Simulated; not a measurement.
# Hf4Si4Pd4, PBE: a self-consistent calculation at fixed positions

Program: an electronic-structure code (development build), plane waves with its own PAW datasets. The cell matches entry 1522279 of the Crystallography Open Database, at 1.044 times its volume per atom.

## Input

Lengths are in Å, energies in eV and positions fractional. Keys for the starting density, mixing and convergence are left out.

```yaml
crystal:
  lattice:
    - [6.665987, 0.0, 0.0]
    - [0.0, 3.930599, 0.0]
    - [0.0, 0.0, 7.675524]
  atoms:
    - { symbol: Hf, position: [0.0274, 0.25, 0.1815] }
    - { symbol: Hf, position: [0.4726, 0.75, 0.6815] }
    - { symbol: Hf, position: [0.5274, 0.25, 0.3185] }
    - { symbol: Hf, position: [0.9726, 0.75, 0.8185] }
    - { symbol: Si, position: [0.7645, 0.25, 0.6312] }
    - { symbol: Si, position: [0.7355, 0.75, 0.1312] }
    - { symbol: Si, position: [0.2645, 0.25, 0.8688] }
    - { symbol: Si, position: [0.2355, 0.75, 0.3688] }
    - { symbol: Pd, position: [0.1426, 0.25, 0.559] }
    - { symbol: Pd, position: [0.3574, 0.75, 0.059] }
    - { symbol: Pd, position: [0.6426, 0.25, 0.941] }
    - { symbol: Pd, position: [0.8574, 0.75, 0.441] }
kpoints:
  mp_grid: { grid: [3, 5, 3], shift: [0.5, 0.5, 0.5] }
magnetization:
  spin_polarized: false
scf:
  occupations: { method: fermi_dirac }
  lower_state_search: "off"
hamiltonian:
  pseudopotentials: { kind: paw }
  xc: pbe
basis:
  ecutwfc: 420
```

## Result

- Free energy: -93331.3250 eV per cell, -7777.6104 eV per atom (its zero depends on the PAW datasets)
- Energy extrapolated to zero smearing: -93331.2875 eV per cell
- Valence electrons: 192
- k-points at the start of the run: 12
- Spin: not polarised

Electrons near each atom are the smooth valence density's integral over a sphere (radii in Å: Hf 1.40, Si 1.40, Pd 1.40). The spheres may overlap, only waves up to 11 Å⁻¹ are summed, and the values aren't ionic charges.

| Atom | Electrons |
|---|---|
| Hf 1 | 23.91 |
| Hf 2 | 23.91 |
| Hf 3 | 23.91 |
| Hf 4 | 23.91 |
| Si 5 | 3.69 |
| Si 6 | 3.69 |
| Si 7 | 3.69 |
| Si 8 | 3.69 |
| Pd 9 | 17.53 |
| Pd 10 | 17.53 |
| Pd 11 | 17.53 |
| Pd 12 | 17.53 |

Long-wave Fourier components of the smooth valence density, as its integral over the cell times exp(-iG·r), in electrons:

| h k l | d, Å | Re | Im |
|---|---|---|---|
| 1 0 1 | 5.033 | 0.20 | 0.00 |
| 1 0 -1 | 5.033 | 0.20 | 0.00 |
| 0 0 2 | 3.838 | -12.2 | 0.00 |
| 0 1 1 | 3.498 | -45.6 | 0.00 |
| 0 1 -1 | 3.498 | 45.6 | 0.00 |
| 2 0 0 | 3.333 | 53.0 | 0.00 |
| 1 0 2 | 3.326 | -30.3 | 0.00 |
| 1 0 -2 | 3.326 | 30.3 | 0.00 |
| 1 1 1 | 3.098 | 26.5 | 0.00 |
| 1 1 -1 | 3.098 | 26.5 | 0.00 |
| 1 -1 1 | 3.098 | -26.5 | 0.00 |
| 1 -1 -1 | 3.098 | -26.5 | 0.00 |
| 2 0 1 | 3.057 | -5.44 | 0.00 |
| 2 0 -1 | 3.057 | 5.44 | 0.00 |

This state isn't known to be the ground state.
